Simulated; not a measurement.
# LiNi3, r2SCAN +U: a self-consistent calculation at fixed positions

Program: an electronic-structure code (development build), plane waves with its own PAW datasets. The cell is disordered. It was generated, and needn't be a real material.

## Input

Lengths are in Å, energies in eV and positions fractional. Keys for the starting density, mixing and convergence are left out.

```yaml
crystal:
  lattice:
    - [3.342418, 1.22846, -0.242674]
    - [-0.25281, 3.673278, 0.488446]
    - [0.200232, -0.184277, 3.718552]
  atoms:
    - { symbol: Li, position: [0.435546, 0.138786, 0.409827] }
    - { symbol: Ni, position: [0.967663, 0.641742, 0.572958] }
    - { symbol: Ni, position: [0.021101, 0.097708, 0.931218] }
    - { symbol: Ni, position: [0.581477, 0.629383, 0.069039] }
kpoints:
  mp_grid: { grid: [5, 5, 5], shift: [0.0, 0.0, 0.0] }
magnetization:
  spin_polarized: false
scf:
  occupations: { method: methfessel_paxton, width: 0.0214 }
  lower_state_search: "off"
hamiltonian:
  pseudopotentials: { kind: paw }
  xc: r2scan
  hubbard:
    projectors: all-electron-ortho-atomic
    sites: [{ species: Ni, l: d, u_eff: 2.49 }]
basis:
  ecutwfc: 500
```

## Result

- Free energy: -17735.6268 eV per cell, -4433.9067 eV per atom (its zero depends on the PAW datasets)
- Energy extrapolated to zero smearing: -17735.6268 eV per cell
- Valence electrons: 57
- k-points at the start of the run: 63
- Spin: not polarised

Electrons near each atom are the smooth valence density's integral over a sphere (radii in Å: Li 1.40, Ni 1.38). The spheres may overlap, only waves up to 11 Å⁻¹ are summed, and the values aren't ionic charges.

| Atom | Electrons |
|---|---|
| Li 1 | 3.33 |
| Ni 2 | 17.74 |
| Ni 3 | 17.81 |
| Ni 4 | 17.80 |

Eigenvalues of the Hubbard occupation matrices (for one spin):

- Ni 2 3d: 0.84 0.86 0.92 0.94 0.96
- Ni 3 3d: 0.81 0.86 0.93 0.94 0.96
- Ni 4 3d: 0.82 0.86 0.92 0.94 0.96

Long-wave Fourier components of the smooth valence density, as its integral over the cell times exp(-iG·r), in electrons:

| h k l | d, Å | Re | Im |
|---|---|---|---|
| 0 0 1 | 3.711 | 11.9 | 5.43 |
| 0 1 0 | 3.564 | -5.99 | 12.0 |
| 1 0 0 | 3.433 | 14.0 | 7.30 |
| 1 1 0 | 2.896 | 1.05 | -12.8 |
| 0 1 1 | 2.696 | 9.76 | -2.16 |
| 1 0 -1 | 2.596 | -10.2 | -13.8 |
| 0 1 -1 | 2.461 | 5.68 | -9.52 |
| 1 0 1 | 2.450 | -6.34 | 18.0 |
| 1 1 1 | 2.312 | 15.4 | -25.7 |
| 1 1 -1 | 2.256 | 23.7 | -23.6 |
| 1 -1 0 | 2.193 | 15.2 | -2.94 |
| 1 -1 -1 | 1.970 | 19.4 | 18.8 |
| 0 0 2 | 1.855 | 19.4 | -6.60 |
| 1 -1 1 | 1.815 | 22.9 | 13.4 |

This state isn't known to be the ground state.
